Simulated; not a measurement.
# Sn3Rh3Ho3, r2SCAN: a self-consistent calculation at fixed positions

Program: an electronic-structure code (development build), plane waves with its own PAW datasets. The cell is strained, with displaced atoms. It was generated, and needn't be a real material.

## Input

Lengths are in Å, energies in eV and positions fractional. Keys for the starting density, mixing and convergence are left out.

```yaml
crystal:
  lattice:
    - [3.611931, 6.271894, -0.032554]
    - [-3.84009, 6.403622, 0.045764]
    - [-0.039144, 0.003812, 3.65792]
  atoms:
    - { symbol: Sn, position: [0.743484, 0.243244, 0.499189] }
    - { symbol: Sn, position: [0.246922, 0.008662, 0.490767] }
    - { symbol: Sn, position: [0.984106, 0.714661, 0.486289] }
    - { symbol: Rh, position: [0.995859, 0.013713, 0.971853], spin: 1.0 }
    - { symbol: Ho, position: [0.427124, 0.593243, 0.999188], spin: -4.0 }
    - { symbol: Ho, position: [0.597646, 0.992711, 0.97895], spin: 4.0 }
    - { symbol: Ho, position: [0.005638, 0.379073, 0.966653], spin: -4.0 }
    - { symbol: Rh, position: [0.355131, 0.340417, 0.480336], spin: 1.0 }
    - { symbol: Rh, position: [0.664049, 0.66011, 0.492881], spin: -1.0 }
kpoints:
  mp_grid: { grid: [3, 3, 5], shift: [0.5, 0.0, 0.0] }
magnetization:
  spin_polarized: true
scf:
  occupations: { method: methfessel_paxton, width: 0.1573 }
hamiltonian:
  pseudopotentials: { kind: paw }
  xc: r2scan
basis:
  ecutwfc: 500
```

## Result

- Free energy: -71364.6431 eV per cell, -7929.4048 eV per atom (its zero depends on the PAW datasets)
- Energy extrapolated to zero smearing: -71364.6428 eV per cell
- Valence electrons: 156
- k-points at the start of the run: 23
- Spin: collinear
- Total spin moment of the cell: about -4.2 μB

Electrons near each atom are the smooth valence density's integral over a sphere (radii in Å: Sn 1.40, Rh 1.40, Ho 1.40). The spheres may overlap, only waves up to 11 Å⁻¹ are summed, and the values aren't ionic charges. The spin moments are the program's own, from other spheres that don't overlap.

| Atom | Electrons | Spin moment, μB |
|---|---|---|
| Sn 1 | 12.70 | 0.00 |
| Sn 2 | 12.60 | 0.00 |
| Sn 3 | 12.50 | 0.00 |
| Rh 4 | 16.69 | -0.01 |
| Ho 5 | 18.98 | -3.96 |
| Ho 6 | 18.93 | 3.96 |
| Ho 7 | 18.98 | -3.97 |
| Rh 8 | 16.47 | -0.02 |
| Rh 9 | 16.56 | 0.00 |

Long-wave Fourier components of the smooth valence density, as its integral over the cell times exp(-iG·r), in electrons:

| h k l | d, Å | Re | Im |
|---|---|---|---|
| 0 1 0 | 6.522 | -1.61 | -3.96 |
| 1 1 0 | 6.335 | -0.07 | -4.47 |
| 1 0 0 | 6.322 | -3.43 | 4.46 |
| 1 2 0 | 3.731 | 5.72 | 5.35 |
| 1 -1 0 | 3.724 | 12.3 | 14.4 |
| 0 0 1 | 3.657 | 3.90 | 3.94 |
| 2 1 0 | 3.619 | 1.67 | -13.7 |
| 0 2 0 | 3.261 | 14.0 | -5.06 |
| 0 1 1 | 3.217 | 10.5 | 0.95 |
| 1 0 -1 | 3.190 | 7.46 | -3.83 |
| 1 1 1 | 3.169 | 8.53 | -5.55 |
| 2 2 0 | 3.167 | 9.77 | -4.90 |
| 1 1 -1 | 3.165 | 4.26 | -4.03 |
| 0 1 -1 | 3.164 | 6.50 | -3.76 |

This state isn't known to be the ground state. An open f shell has many self-consistent states, and a run often ends in a higher one.
